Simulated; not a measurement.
# Ba2YO6Re, PBE: a self-consistent calculation at fixed positions

Program: an electronic-structure code (development build), plane waves with its own PAW datasets. The cell is disordered. It was generated, and needn't be a real material.

## Input

Lengths are in Å, energies in eV and positions fractional. Keys for the starting density, mixing and convergence are left out.

```yaml
crystal:
  lattice:
    - [6.745309, 0.629871, 0.599574]
    - [-0.35233, 4.925753, 0.193706]
    - [0.288714, -0.145634, 4.629163]
  atoms:
    - { symbol: Ba, position: [0.814283, 0.901054, 0.03392] }
    - { symbol: Ba, position: [0.268196, 0.126418, 0.157706] }
    - { symbol: "Y", position: [0.332229, 0.625806, 0.680021] }
    - { symbol: O, position: [0.861983, 0.248943, 0.464312] }
    - { symbol: O, position: [0.983797, 0.41542, 0.88657] }
    - { symbol: O, position: [0.821904, 0.605116, 0.486203] }
    - { symbol: O, position: [0.116088, 0.175528, 0.690012] }
    - { symbol: O, position: [0.041068, 0.456089, 0.512725] }
    - { symbol: O, position: [0.802053, 0.402405, 0.169312] }
    - { symbol: Re, position: [0.56148, 0.118365, 0.591426] }
kpoints:
  mp_grid: { grid: [3, 4, 4], shift: [0.5, 0.0, 0.0] }
magnetization:
  spin_polarized: false
scf:
  occupations: { method: fermi_dirac }
  lower_state_search: "off"
hamiltonian:
  pseudopotentials: { kind: paw }
  xc: pbe
basis:
  ecutwfc: 420
```

## Result

- Free energy: -29997.0865 eV per cell, -2999.7087 eV per atom (its zero depends on the PAW datasets)
- Energy extrapolated to zero smearing: -29996.9509 eV per cell
- Valence electrons: 82
- k-points at the start of the run: 26
- Spin: not polarised

Electrons near each atom are the smooth valence density's integral over a sphere (radii in Å: Ba 1.40, Y 1.40, O 0.95, Re 1.40). The spheres may overlap, only waves up to 11 Å⁻¹ are summed, and the values aren't ionic charges.

| Atom | Electrons |
|---|---|
| Ba 1 | 7.55 |
| Ba 2 | 7.60 |
| Y 3 | 8.98 |
| O 4 | 5.59 |
| O 5 | 5.56 |
| O 6 | 5.50 |
| O 7 | 5.60 |
| O 8 | 5.61 |
| O 9 | 5.52 |
| Re 10 | 13.62 |

Long-wave Fourier components of the smooth valence density, as its integral over the cell times exp(-iG·r), in electrons:

| h k l | d, Å | Re | Im |
|---|---|---|---|
| 1 0 0 | 6.725 | 8.45 | 6.55 |
| 0 1 0 | 4.941 | -2.71 | -17.3 |
| 0 0 1 | 4.590 | -14.6 | 9.36 |
| 1 0 1 | 4.080 | 12.8 | -5.45 |
| 1 1 0 | 4.030 | -13.0 | -4.71 |
| 1 -1 0 | 3.935 | -14.6 | 3.33 |
| 1 0 -1 | 3.556 | -4.12 | 1.27 |
| 0 1 -1 | 3.363 | 3.29 | 6.02 |
| 2 0 0 | 3.363 | -1.51 | 7.66 |
| 0 1 1 | 3.362 | 3.31 | 4.78 |
| 1 1 1 | 3.169 | -3.64 | -2.38 |
| 1 -1 1 | 3.123 | 1.44 | -4.27 |
| 2 0 1 | 2.925 | 0.40 | 14.3 |
| 1 1 -1 | 2.905 | 6.77 | -2.30 |

This state isn't known to be the ground state.
